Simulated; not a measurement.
# Ba6N4Ge4, PBE: a self-consistent calculation at fixed positions

Program: an electronic-structure code (development build), plane waves with its own PAW datasets. The cell is strained, with displaced atoms. It was generated, and needn't be a real material.

## Input

Lengths are in Å, energies in eV and positions fractional. Keys for the starting density, mixing and convergence are left out.

```yaml
crystal:
  lattice:
    - [9.857336, -0.075652, 0.021114]
    - [-0.031824, 4.198301, 0.006037]
    - [-4.129086, 0.045705, 9.506574]
  atoms:
    - { symbol: Ba, position: [0.043216, 0.22214, 0.174018] }
    - { symbol: Ba, position: [0.948502, 0.781508, 0.830584] }
    - { symbol: "N", position: [0.051691, 0.276751, 0.68532] }
    - { symbol: "N", position: [0.916432, 0.728575, 0.320536] }
    - { symbol: "N", position: [0.161798, 0.245765, 0.990148] }
    - { symbol: "N", position: [0.811739, 0.726909, 0.005557] }
    - { symbol: Ge, position: [0.263779, 0.187491, 0.852555] }
    - { symbol: Ge, position: [0.751107, 0.741627, 0.150734] }
    - { symbol: Ge, position: [0.393399, 0.266037, 0.422289] }
    - { symbol: Ge, position: [0.570041, 0.715164, 0.55349] }
    - { symbol: Ba, position: [0.59546, 0.224281, 0.829254] }
    - { symbol: Ba, position: [0.384868, 0.74212, 0.133309] }
    - { symbol: Ba, position: [0.806772, 0.26259, 0.42887] }
    - { symbol: Ba, position: [0.178214, 0.785887, 0.572716] }
kpoints:
  mp_grid: { grid: [2, 4, 2], shift: [0.5, 0.5, 0.5] }
magnetization:
  spin_polarized: false
scf:
  occupations: { method: fermi_dirac }
  lower_state_search: "off"
hamiltonian:
  pseudopotentials: { kind: paw }
  xc: pbe
basis:
  ecutwfc: 420
```

## Result

- Free energy: -54419.9521 eV per cell, -3887.1394 eV per atom (its zero depends on the PAW datasets)
- Energy extrapolated to zero smearing: -54419.8909 eV per cell
- Valence electrons: 136
- k-points at the start of the run: 8
- Spin: not polarised

Electrons near each atom are the smooth valence density's integral over a sphere (radii in Å: Ba 1.40, N 1.02, Ge 1.40). The spheres may overlap, only waves up to 11 Å⁻¹ are summed, and the values aren't ionic charges.

| Atom | Electrons |
|---|---|
| Ba 1 | 7.40 |
| Ba 2 | 7.40 |
| N 3 | 4.58 |
| N 4 | 4.74 |
| N 5 | 4.63 |
| N 6 | 4.76 |
| Ge 7 | 12.94 |
| Ge 8 | 13.55 |
| Ge 9 | 12.75 |
| Ge 10 | 12.76 |
| Ba 11 | 7.36 |
| Ba 12 | 7.37 |
| Ba 13 | 7.39 |
| Ba 14 | 7.39 |

Long-wave Fourier components of the smooth valence density, as its integral over the cell times exp(-iG·r), in electrons:

| h k l | d, Å | Re | Im |
|---|---|---|---|
| 0 0 1 | 9.515 | -0.41 | -0.66 |
| 1 0 0 | 9.049 | -0.56 | -1.42 |
| 1 0 -1 | 8.437 | 1.08 | 0.94 |
| 1 0 1 | 5.550 | 27.9 | -0.27 |
| 1 0 -2 | 5.131 | -25.6 | -0.10 |
| 2 0 -1 | 4.910 | -37.9 | -3.47 |
| 0 0 2 | 4.758 | 8.87 | 2.23 |
| 2 0 0 | 4.525 | -7.64 | 4.92 |
| 2 0 -2 | 4.218 | 16.6 | 1.97 |
| 0 1 0 | 4.198 | 1.75 | 0.65 |
| 0 1 1 | 3.845 | 16.8 | 5.97 |
| 0 1 -1 | 3.837 | -5.02 | -4.10 |
| 1 -1 0 | 3.827 | 33.9 | -5.88 |
| 1 1 0 | 3.790 | -27.9 | -6.96 |

This state isn't known to be the ground state.
